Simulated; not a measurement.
# O2Ge2Li4S8, PBE: a self-consistent calculation at fixed positions

Program: an electronic-structure code (development build), plane waves with its own PAW datasets. The cell is a known structure type with other elements put in, then strained and with its atoms displaced. It was generated, and needn't be a real material.

## Input

Lengths are in Å, energies in eV and positions fractional. Keys for the starting density, mixing and convergence are left out.

```yaml
crystal:
  lattice:
    - [7.72345, -0.011184, -0.071541]
    - [-0.009901, 6.74926, 0.064349]
    - [-0.058886, 0.059831, 6.124516]
  atoms:
    - { symbol: O, position: [0.05294, 0.834424, 0.39521] }
    - { symbol: O, position: [0.522085, 0.11401, 0.873664] }
    - { symbol: Ge, position: [0.53443, 0.845272, 0.400238] }
    - { symbol: Ge, position: [0.97646, 0.219314, 0.857404] }
    - { symbol: Li, position: [0.760559, 0.685958, 0.904066] }
    - { symbol: Li, position: [0.768903, 0.321177, 0.398792] }
    - { symbol: Li, position: [0.203883, 0.625554, 0.875522] }
    - { symbol: Li, position: [0.234939, 0.32042, 0.360891] }
    - { symbol: S, position: [0.012305, 0.878311, 0.840245] }
    - { symbol: S, position: [0.493195, 0.116247, 0.299853] }
    - { symbol: S, position: [0.737267, 0.711253, 0.23391] }
    - { symbol: S, position: [0.748077, 0.322581, 0.758023] }
    - { symbol: S, position: [0.232176, 0.64211, 0.282295] }
    - { symbol: S, position: [0.250363, 0.341381, 0.768042] }
    - { symbol: S, position: [0.5627, 0.799722, 0.712573] }
    - { symbol: S, position: [0.986248, 0.172982, 0.175854] }
kpoints:
  mp_grid: { grid: [3, 3, 3], shift: [0.5, 0.0, 0.5] }
magnetization:
  spin_polarized: false
scf:
  occupations: { method: fermi_dirac }
  lower_state_search: "off"
hamiltonian:
  pseudopotentials: { kind: paw }
  xc: pbe
basis:
  ecutwfc: 420
```

## Result

- Free energy: -17754.5557 eV per cell, -1109.6597 eV per atom (its zero depends on the PAW datasets)
- Energy extrapolated to zero smearing: -17754.4013 eV per cell
- Valence electrons: 100
- k-points at the start of the run: 14
- Spin: not polarised

Electrons near each atom are the smooth valence density's integral over a sphere (radii in Å: O 0.95, Ge 1.40, Li 1.40, S 1.32). The spheres may overlap, only waves up to 11 Å⁻¹ are summed, and the values aren't ionic charges.

| Atom | Electrons |
|---|---|
| O 1 | 5.25 |
| O 2 | 5.20 |
| Ge 3 | 14.05 |
| Ge 4 | 13.89 |
| Li 5 | 3.58 |
| Li 6 | 2.85 |
| Li 7 | 3.16 |
| Li 8 | 2.98 |
| S 9 | 5.16 |
| S 10 | 5.52 |
| S 11 | 5.41 |
| S 12 | 5.49 |
| S 13 | 5.10 |
| S 14 | 5.23 |
| S 15 | 5.53 |
| S 16 | 5.54 |

Long-wave Fourier components of the smooth valence density, as its integral over the cell times exp(-iG·r), in electrons:

| h k l | d, Å | Re | Im |
|---|---|---|---|
| 1 0 0 | 7.722 | 1.91 | 5.57 |
| 0 1 0 | 6.748 | 13.8 | -0.71 |
| 0 0 1 | 6.123 | -0.03 | 2.67 |
| 1 -1 0 | 5.088 | -5.07 | 19.4 |
| 1 1 0 | 5.075 | -6.98 | -10.2 |
| 1 0 -1 | 4.842 | 18.1 | -7.36 |
| 1 0 1 | 4.754 | 12.8 | 10.5 |
| 0 1 1 | 4.579 | 14.4 | -18.7 |
| 0 1 -1 | 4.492 | -18.9 | -13.2 |
| 1 -1 -1 | 3.966 | 7.53 | -1.43 |
| 1 1 1 | 3.911 | 8.15 | 5.23 |
| 1 1 -1 | 3.903 | 2.21 | -5.04 |
| 1 -1 1 | 3.862 | 1.42 | 1.66 |
| 2 0 0 | 3.861 | 19.4 | -10.3 |

This state isn't known to be the ground state.
